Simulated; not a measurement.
# Re2Si4, r2SCAN: a self-consistent calculation at fixed positions

Program: an electronic-structure code (development build), plane waves with its own PAW datasets. The cell is a known structure type with other elements put in, then strained and with its atoms displaced. It was generated, and needn't be a real material.

## Input

Lengths are in Å, energies in eV and positions fractional. Keys for the starting density, mixing and convergence are left out.

```yaml
crystal:
  lattice:
    - [3.154379, 0.017358, -0.011882]
    - [0.017358, 3.146719, 0.004542]
    - [-0.02996, 0.011451, 7.956444]
  atoms:
    - { symbol: Re, position: [0.727007, 0.763333, 0.734581] }
    - { symbol: Re, position: [0.24647, 0.233867, 0.274584] }
    - { symbol: Si, position: [0.255164, 0.249939, 0.92422] }
    - { symbol: Si, position: [0.732316, 0.751178, 0.093631] }
    - { symbol: Si, position: [0.733245, 0.726847, 0.404006] }
    - { symbol: Si, position: [0.255589, 0.223232, 0.577357] }
kpoints:
  mp_grid: { grid: [6, 6, 3], shift: [0.0, 0.5, 0.0] }
magnetization:
  spin_polarized: false
scf:
  occupations: { method: fermi_dirac }
  lower_state_search: "off"
hamiltonian:
  pseudopotentials: { kind: paw }
  xc: r2scan
basis:
  ecutwfc: 500
```

## Result

- Free energy: -24318.1473 eV per cell, -4053.0246 eV per atom (its zero depends on the PAW datasets)
- Energy extrapolated to zero smearing: -24318.1068 eV per cell
- Valence electrons: 46
- k-points at the start of the run: 54
- Spin: not polarised

Electrons near each atom are the smooth valence density's integral over a sphere (radii in Å: Re 1.40, Si 1.40). The spheres may overlap, only waves up to 11 Å⁻¹ are summed, and the values aren't ionic charges.

| Atom | Electrons |
|---|---|
| Re 1 | 13.92 |
| Re 2 | 14.21 |
| Si 3 | 3.64 |
| Si 4 | 3.76 |
| Si 5 | 4.25 |
| Si 6 | 4.08 |

Long-wave Fourier components of the smooth valence density, as the integral over the cell of the density times exp(-iG·r), in electrons:

| h k l | d, Å | Re | Im |
|---|---|---|---|
| 0 0 1 | 7.956 | -3.42 | -0.55 |
| 0 0 2 | 3.978 | -16.7 | 1.19 |
| 1 0 0 | 3.154 | -1.47 | -0.12 |
| 0 1 0 | 3.147 | 1.69 | 0.00 |
| 1 0 -1 | 2.940 | 14.1 | 1.75 |
| 0 1 1 | 2.929 | -14.2 | 0.52 |
| 1 0 1 | 2.925 | -13.8 | -0.77 |
| 0 1 -1 | 2.923 | 13.7 | 0.43 |
| 0 0 3 | 2.652 | 5.45 | -0.46 |
| 1 0 -2 | 2.481 | -2.52 | -0.55 |
| 0 1 2 | 2.471 | 2.10 | -0.44 |
| 0 1 -2 | 2.464 | -4.39 | -0.31 |
| 1 0 2 | 2.462 | 3.95 | -0.08 |
| 1 1 0 | 2.240 | -12.0 | -1.14 |

This state isn't known to be the ground state.
